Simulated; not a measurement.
# Te2In2PrV, a composed functional: a self-consistent calculation at fixed positions

Program: an electronic-structure code (development build), plane waves with its own PAW datasets. The cell is a crystal's, with a point defect. It was generated, and needn't be a real material.

## Input

Lengths are in Å, energies in eV and positions fractional. Keys for the starting density, mixing and convergence are left out.

```yaml
crystal:
  lattice:
    - [4.235994, -0.002007, 0.040989]
    - [-0.002007, 4.211363, 0.018581]
    - [0.087868, 0.039832, 9.074689]
  atoms:
    - { symbol: Te, position: [0.995416, 0.475062, 0.597515] }
    - { symbol: Te, position: [0.557193, 0.969279, 0.379257] }
    - { symbol: In, position: [0.964024, 0.062839, 0.005786] }
    - { symbol: In, position: [0.525394, 0.462371, 0.999854] }
    - { symbol: Pr, position: [0.047417, 0.481633, 0.246468] }
    - { symbol: V, position: [0.460494, 0.912735, 0.757502] }
kpoints:
  mp_grid: { grid: [4, 4, 2], shift: [0.5, 0.0, 0.0] }
magnetization:
  spin_polarized: false
scf:
  occupations: { method: fermi_dirac }
  lower_state_search: "off"
hamiltonian:
  pseudopotentials: { kind: paw }
  xc: { exchange: r2scan, correlation: pbesol }
basis:
  ecutwfc: 500
```

## Result

- Free energy: -35128.5067 eV per cell, -5854.7511 eV per atom (its zero depends on the PAW datasets)
- Energy extrapolated to zero smearing: -35128.3226 eV per cell
- Valence electrons: 84
- k-points at the start of the run: 16
- Spin: not polarised

Electrons near each atom are the smooth valence density's integral over a sphere (radii in Å: Te 1.40, In 1.40, Pr 1.40, V 1.40). The spheres may overlap, only waves up to 11 Å⁻¹ are summed, and the values aren't ionic charges.

| Atom | Electrons |
|---|---|
| Te 1 | 14.03 |
| Te 2 | 14.17 |
| In 3 | 11.67 |
| In 4 | 11.68 |
| Pr 5 | 10.49 |
| V 6 | 11.52 |

Long-wave Fourier components of the smooth valence density, as its integral over the cell times exp(-iG·r), in electrons:

| h k l | d, Å | Re | Im |
|---|---|---|---|
| 0 0 1 | 9.073 | 1.97 | -1.55 |
| 0 0 2 | 4.537 | 5.87 | 0.60 |
| 1 0 0 | 4.235 | -1.35 | 3.39 |
| 0 1 0 | 4.211 | -0.06 | -1.23 |
| 1 0 1 | 3.867 | 0.85 | -2.77 |
| 0 1 1 | 3.833 | -2.69 | -4.42 |
| 1 0 -1 | 3.810 | -4.80 | 3.06 |
| 0 1 -1 | 3.807 | 4.33 | -6.63 |
| 1 0 2 | 3.126 | 2.31 | -13.0 |
| 0 1 2 | 3.100 | -8.57 | 10.0 |
| 0 1 -2 | 3.073 | -0.48 | -27.7 |
| 1 0 -2 | 3.066 | 8.11 | 26.6 |
| 0 0 3 | 3.024 | 22.2 | -1.51 |
| 1 -1 0 | 2.988 | -17.1 | 12.3 |

This state isn't known to be the ground state.
